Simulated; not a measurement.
# Y2Cr2O8, PBE: a self-consistent calculation at fixed positions

Program: an electronic-structure code (development build), plane waves with its own PAW datasets. The cell is a slab in vacuum. It was generated, and needn't be a real material.

## Input

Lengths are in Å, energies in eV and positions fractional. Keys for the starting density, mixing and convergence are left out.

```yaml
crystal:
  lattice:
    - [6.134577, 0.0, 0.0]
    - [2.623822, -5.570584, 0.0]
    - [0.0, 0.0, 14.0744]
  atoms:
    - { symbol: "Y", position: [0.884107, 0.124639, 0.086825] }
    - { symbol: "Y", position: [0.885043, 0.606023, 0.273071] }
    - { symbol: Cr, position: [0.363185, 0.607137, 0.09689] }
    - { symbol: Cr, position: [0.38945, 0.102541, 0.267394] }
    - { symbol: O, position: [0.633789, 0.499414, 0.142905] }
    - { symbol: O, position: [0.430378, 0.913954, 0.348211] }
    - { symbol: O, position: [0.461462, 0.352919, 0.033262] }
    - { symbol: O, position: [0.659055, 0.063406, 0.218909] }
    - { symbol: O, position: [0.08903, 0.22496, 0.213735] }
    - { symbol: O, position: [0.114224, 0.660785, 0.167245] }
    - { symbol: O, position: [0.294878, 0.372663, 0.330005] }
    - { symbol: O, position: [0.294153, 0.893819, 0.012063] }
kpoints:
  mp_grid: { grid: [3, 3, 1], shift: [0.5, 0.5, 0.0] }
magnetization:
  spin_polarized: false
scf:
  occupations: { method: fermi_dirac }
  lower_state_search: "off"
hamiltonian:
  pseudopotentials: { kind: paw }
  xc: pbe
basis:
  ecutwfc: 420
```

## Result

- Free energy: -18996.8620 eV per cell, -1583.0718 eV per atom (its zero depends on the PAW datasets)
- Energy extrapolated to zero smearing: -18996.6831 eV per cell
- Valence electrons: 98
- k-points at the start of the run: 5
- Spin: not polarised

Electrons near each atom are the smooth valence density's integral over a sphere (radii in Å: Y 1.40, Cr 1.40, O 0.95). The spheres may overlap, only waves up to 11 Å⁻¹ are summed, and the values aren't ionic charges.

| Atom | Electrons |
|---|---|
| Y 1 | 8.66 |
| Y 2 | 8.75 |
| Cr 3 | 15.61 |
| Cr 4 | 16.07 |
| O 5 | 5.77 |
| O 6 | 5.73 |
| O 7 | 5.64 |
| O 8 | 5.68 |
| O 9 | 5.67 |
| O 10 | 5.71 |
| O 11 | 5.59 |
| O 12 | 5.44 |

Long-wave Fourier components of the smooth valence density, as its integral over the cell times exp(-iG·r), in electrons:

| h k l | d, Å | Re | Im |
|---|---|---|---|
| 0 0 1 | 14.074 | 31.8 | -70.2 |
| 0 0 2 | 7.037 | -21.3 | -22.9 |
| 0 1 0 | 5.571 | -0.98 | -5.69 |
| 1 0 0 | 5.550 | -16.4 | -18.7 |
| 1 1 0 | 5.190 | -0.25 | 2.62 |
| 0 1 1 | 5.180 | -12.7 | 1.55 |
| 0 1 -1 | 5.180 | -0.12 | 1.40 |
| 1 0 1 | 5.163 | -14.2 | 4.13 |
| 1 0 -1 | 5.163 | 6.16 | -13.1 |
| 1 1 1 | 4.869 | 30.5 | 13.8 |
| 1 1 -1 | 4.869 | 24.3 | -10.5 |
| 0 0 3 | 4.691 | 6.73 | 0.14 |
| 0 1 2 | 4.368 | -2.42 | 18.4 |
| 0 1 -2 | 4.368 | -7.17 | -3.87 |

This state isn't known to be the ground state.
